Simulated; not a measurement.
# In4Sr2Hg8, r2SCAN: a self-consistent calculation at fixed positions

Program: an electronic-structure code (development build), plane waves with its own PAW datasets. The cell is a known structure type with other elements put in, at an estimated volume. It was generated, and needn't be a real material.

## Input

Lengths are in Å, energies in eV and positions fractional. Keys for the starting density, mixing and convergence are left out.

```yaml
crystal:
  lattice:
    - [3.224944, 5.560397, 0.0]
    - [3.224944, -5.560397, 0.0]
    - [0.0, 0.0, -11.133235]
  atoms:
    - { symbol: In, position: [0.2319, 0.7633, 0.0] }
    - { symbol: In, position: [0.7681, 0.2367, 0.0] }
    - { symbol: In, position: [0.7633, 0.2319, 0.5] }
    - { symbol: In, position: [0.2367, 0.7681, 0.5] }
    - { symbol: Sr, position: [0.5, 0.5, 0.75] }
    - { symbol: Sr, position: [0.5, 0.5, 0.25] }
    - { symbol: Hg, position: [0.6577, 0.7945, 0.0] }
    - { symbol: Hg, position: [0.3423, 0.2055, 0.0] }
    - { symbol: Hg, position: [0.7945, 0.6577, 0.5] }
    - { symbol: Hg, position: [0.2055, 0.3423, 0.5] }
    - { symbol: Hg, position: [0.5, 0.0, 0.6836] }
    - { symbol: Hg, position: [0.0, 0.5, 0.8164] }
    - { symbol: Hg, position: [0.5, 0.0, 0.3164] }
    - { symbol: Hg, position: [0.0, 0.5, 0.1836] }
kpoints:
  mp_grid: { grid: [3, 3, 2], shift: [0.0, 0.0, 0.0] }
magnetization:
  spin_polarized: false
scf:
  occupations: { method: fermi_dirac, width: 0.0395 }
  lower_state_search: "off"
hamiltonian:
  pseudopotentials: { kind: paw }
  xc: r2scan
basis:
  ecutwfc: 500
```

## Result

- Free energy: -140177.0246 eV per cell, -10012.6446 eV per atom (its zero depends on the PAW datasets)
- Energy extrapolated to zero smearing: -140177.0170 eV per cell
- Valence electrons: 232
- k-points at the start of the run: 8
- Spin: not polarised

Electrons near each atom are the smooth valence density's integral over a sphere (radii in Å: In 1.40, Sr 1.40, Hg 1.40). The spheres may overlap, only waves up to 11 Å⁻¹ are summed, and the values aren't ionic charges.

| Atom | Electrons |
|---|---|
| In 1 | 11.70 |
| In 2 | 11.70 |
| In 3 | 11.70 |
| In 4 | 11.70 |
| Sr 5 | 8.02 |
| Sr 6 | 8.02 |
| Hg 7 | 18.74 |
| Hg 8 | 18.74 |
| Hg 9 | 18.74 |
| Hg 10 | 18.74 |
| Hg 11 | 18.73 |
| Hg 12 | 18.73 |
| Hg 13 | 18.73 |
| Hg 14 | 18.73 |

Long-wave Fourier components of the smooth valence density, as its integral over the cell times exp(-iG·r), in electrons:

| h k l | d, Å | Re | Im |
|---|---|---|---|
| 1 0 0 | 5.579 | -20.1 | 0.00 |
| 0 1 0 | 5.579 | -20.1 | 0.00 |
| 0 0 2 | 5.567 | 50.9 | 0.00 |
| 1 -1 0 | 5.560 | -51.4 | 0.00 |
| 1 0 1 | 4.988 | 0.19 | 0.00 |
| 1 0 -1 | 4.988 | 0.19 | 0.00 |
| 0 1 1 | 4.988 | -0.19 | 0.00 |
| 0 1 -1 | 4.988 | -0.19 | 0.00 |
| 0 1 2 | 3.941 | 7.33 | 0.00 |
| 0 1 -2 | 3.941 | 7.33 | 0.00 |
| 1 0 2 | 3.941 | 7.33 | 0.00 |
| 1 0 -2 | 3.941 | 7.33 | 0.00 |
| 1 -1 2 | 3.934 | 31.8 | 0.00 |
| 1 -1 -2 | 3.934 | 31.8 | 0.00 |

This state isn't known to be the ground state.
